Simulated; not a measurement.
# SeLi2, PBE with spin-orbit coupling: a self-consistent calculation at fixed positions

Program: an electronic-structure code (development build), plane waves with its own PAW datasets. The cell is strained, with displaced atoms. It was generated, and needn't be a real material.

## Input

Lengths are in Å, energies in eV and positions fractional. Keys for the starting density, mixing and convergence are left out.

```yaml
crystal:
  lattice:
    - [-0.020995, 2.980236, 2.957446]
    - [2.93179, 0.011013, 2.925439]
    - [2.960654, 2.977093, -0.017852]
  atoms:
    - { symbol: Se, position: [0.019139, 0.985178, 0.004459] }
    - { symbol: Li, position: [0.244226, 0.268329, 0.243423] }
    - { symbol: Li, position: [0.75284, 0.757196, 0.725692] }
kpoints:
  mp_grid: { grid: [5, 5, 5], shift: [0.5, 0.5, 0.5] }
magnetization:
  noncollinear: true
  spin_orbit: true
scf:
  occupations: { method: fermi_dirac }
hamiltonian:
  pseudopotentials: { kind: paw_fr }
  xc: pbe
basis:
  ecutwfc: 420
```

## Result

- Free energy: -5882.3770 eV per cell, -1960.7923 eV per atom (its zero depends on the PAW datasets)
- Energy extrapolated to zero smearing: -5882.3770 eV per cell
- Valence electrons: 22
- k-points at the start of the run: 63
- Spin: spinor wavefunctions, with every site's spin moment under 0.01 μB

Electrons near each atom are the smooth valence density's integral over a sphere (radii in Å: Se 1.40, Li 1.40). The spheres may overlap, only waves up to 11 Å⁻¹ are summed, and the values aren't ionic charges.

| Atom | Electrons |
|---|---|
| Se 1 | 15.21 |
| Li 2 | 2.89 |
| Li 3 | 2.88 |

Long-wave Fourier components of the smooth valence density, as its integral over the cell times exp(-iG·r), in electrons:

| h k l | d, Å | Re | Im |
|---|---|---|---|
| 1 0 0 | 3.440 | 11.9 | -1.44 |
| 0 0 1 | 3.435 | 11.7 | -0.36 |
| 1 1 1 | 3.407 | 12.1 | -0.65 |
| 0 1 0 | 3.390 | 11.6 | 1.12 |
| 1 0 1 | 2.973 | 7.10 | -2.01 |
| 0 1 1 | 2.956 | 7.16 | 0.65 |
| 1 1 0 | 2.950 | 7.16 | -0.03 |
| 1 0 -1 | 2.106 | 11.1 | -1.02 |
| 1 1 2 | 2.099 | 11.1 | -0.30 |
| 2 1 1 | 2.099 | 11.1 | -1.30 |
| 1 -1 0 | 2.094 | 10.9 | -1.44 |
| 0 1 -1 | 2.089 | 11.0 | 0.43 |
| 1 2 1 | 2.071 | 11.0 | 0.14 |
| 2 0 1 | 1.794 | 6.62 | -1.84 |

This state isn't known to be the ground state.
